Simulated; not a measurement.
# Y4Co2, a composed functional: a self-consistent calculation at fixed positions

Program: an electronic-structure code (development build), plane waves with its own PAW datasets. The cell is a known structure type with other elements put in, at an estimated volume. It was generated, and needn't be a real material.

## Input

Lengths are in Å, energies in eV and positions fractional. Keys for the starting density, mixing and convergence are left out.

```yaml
crystal:
  lattice:
    - [0.0, 4.900862, 0.0]
    - [4.900862, 0.0, 0.0]
    - [2.450431, 2.450431, -4.667488]
  atoms:
    - { symbol: "Y", position: [0.258, 0.258, 0.484] }
    - { symbol: "Y", position: [0.008, 0.508, 0.984] }
    - { symbol: "Y", position: [0.492, 0.992, 0.016] }
    - { symbol: "Y", position: [0.742, 0.742, 0.516] }
    - { symbol: Co, position: [0.0, 0.0, 0.0] }
    - { symbol: Co, position: [0.75, 0.25, 0.5] }
kpoints:
  mp_grid: { grid: [4, 4, 4], shift: [0.0, 0.0, 0.0] }
magnetization:
  spin_polarized: false
scf:
  occupations: { method: tetrahedron }
  lower_state_search: "off"
hamiltonian:
  pseudopotentials: { kind: paw }
  xc: { exchange: r2scan, correlation: pbe }
basis:
  ecutwfc: 500
```

## Result

- Free energy: -25695.0451 eV per cell, -4282.5075 eV per atom (its zero depends on the PAW datasets)
- Valence electrons: 78
- k-points at the start of the run: 13
- Spin: not polarised

Electrons near each atom are the smooth valence density's integral over a sphere (radii in Å: Y 1.40, Co 1.39). The spheres may overlap, only waves up to 11 Å⁻¹ are summed, and the values aren't ionic charges.

| Atom | Electrons |
|---|---|
| Y 1 | 9.34 |
| Y 2 | 9.34 |
| Y 3 | 9.34 |
| Y 4 | 9.34 |
| Co 5 | 17.40 |
| Co 6 | 17.40 |

Long-wave Fourier components of the smooth valence density, as its integral over the cell times exp(-iG·r), in electrons:

| h k l | d, Å | Re | Im |
|---|---|---|---|
| 0 1 0 | 4.339 | 14.0 | -14.0 |
| 0 1 1 | 4.339 | 14.0 | 14.0 |
| 1 0 0 | 4.339 | 14.0 | 14.0 |
| 1 0 1 | 4.339 | 14.0 | -14.0 |
| 1 1 0 | 2.782 | 5.34 | 0.00 |
| 1 1 2 | 2.782 | 5.34 | 0.00 |
| 1 -1 1 | 2.782 | 5.34 | 0.00 |
| 1 -1 -1 | 2.782 | 5.34 | 0.00 |
| 0 1 2 | 2.627 | 13.0 | -13.0 |
| 0 1 -1 | 2.627 | 13.0 | 13.0 |
| 1 0 2 | 2.627 | 13.0 | 13.0 |
| 1 0 -1 | 2.627 | 13.0 | -13.0 |
| 0 2 1 | 2.450 | 38.8 | 0.00 |
| 2 0 1 | 2.450 | 38.8 | 0.00 |

This state isn't known to be the ground state.
